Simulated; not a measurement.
# CoN2C2S2, PBE with spin-orbit coupling: a self-consistent calculation at fixed positions

Program: an electronic-structure code (development build), plane waves with its own PAW datasets. The cell is strained, with displaced atoms. It was generated, and needn't be a real material.

## Input

Lengths are in Å, energies in eV and positions fractional. Keys for the starting density, mixing and convergence are left out.

```yaml
crystal:
  lattice:
    - [-0.030204, 3.58325, -0.005523]
    - [5.283436, -1.834837, -0.008568]
    - [1.737962, -0.005382, -5.887582]
  atoms:
    - { symbol: Co, position: [0.007504, 0.980686, 0.993473], spin: 3, spin_axis: [-0.00843, 0.99996, -0.00154] }
    - { symbol: "N", position: [0.849945, 0.738028, 0.827478] }
    - { symbol: "N", position: [0.134757, 0.27111, 0.184858] }
    - { symbol: C, position: [0.756356, 0.504574, 0.780376] }
    - { symbol: C, position: [0.262061, 0.489672, 0.204569] }
    - { symbol: S, position: [0.602956, 0.228094, 0.731467] }
    - { symbol: S, position: [0.393644, 0.780064, 0.223656] }
kpoints:
  mp_grid: { grid: [5, 4, 3], shift: [0.5, 0.0, 0.0] }
magnetization:
  noncollinear: true
  spin_orbit: true
scf:
  occupations: { method: fermi_dirac }
hamiltonian:
  pseudopotentials: { kind: paw_fr }
  xc: pbe
basis:
  ecutwfc: 420
```

## Result

- Free energy: -8197.3440 eV per cell, -1171.0491 eV per atom (its zero depends on the PAW datasets)
- Energy extrapolated to zero smearing: -8197.3063 eV per cell
- Valence electrons: 47
- k-points at the start of the run: 60
- Spin: spinor wavefunctions
- Total spin moment of the cell: about (-1.0, 0.2, 0.1) μB

Electrons near each atom are the smooth valence density's integral over a sphere (radii in Å: Co 1.39, N 1.02, C 1.06, S 1.32). The spheres may overlap, only waves up to 11 Å⁻¹ are summed, and the values aren't ionic charges. The spin moments are the program's own, under a smooth weight round each atom that overlaps its neighbours', so an atom can show some of a neighbour's spin and they needn't add up to the total.

| Atom | Electrons | Spin moment (x, y, z), μB |
|---|---|---|
| Co 1 | 16.90 | -0.85, 0.14, 0.09 |
| N 2 | 5.02 | -0.09, 0.01, 0.01 |
| N 3 | 5.24 | -0.05, 0.01, 0.01 |
| C 4 | 4.39 | -0.01, 0.00, 0.00 |
| C 5 | 4.89 | -0.02, 0.00, 0.00 |
| S 6 | 5.78 | -0.01, 0.00, 0.00 |
| S 7 | 5.88 | -0.03, 0.01, 0.00 |

Long-wave Fourier components of the smooth valence density, as its integral over the cell times exp(-iG·r), in electrons:

| h k l | d, Å | Re | Im |
|---|---|---|---|
| 0 0 1 | 5.884 | 21.2 | 0.60 |
| 0 1 0 | 5.049 | 9.08 | 1.72 |
| 0 1 1 | 4.522 | 12.8 | 3.71 |
| 1 -1 0 | 3.395 | 14.1 | -1.98 |
| 0 1 -1 | 3.384 | 12.5 | 2.17 |
| 1 0 0 | 3.359 | 12.9 | -0.48 |
| 1 -1 -1 | 3.066 | 2.16 | -1.98 |
| 1 0 1 | 3.048 | 2.00 | -0.60 |
| 0 0 2 | 2.942 | -0.22 | -0.41 |
| 0 1 2 | 2.931 | 10.8 | 3.38 |
| 1 -1 1 | 2.829 | 25.1 | -0.93 |
| 1 0 -1 | 2.801 | 24.7 | -1.30 |
| 0 2 1 | 2.605 | 12.2 | 3.66 |
| 0 2 0 | 2.525 | 5.44 | 3.51 |

This state isn't known to be the ground state.
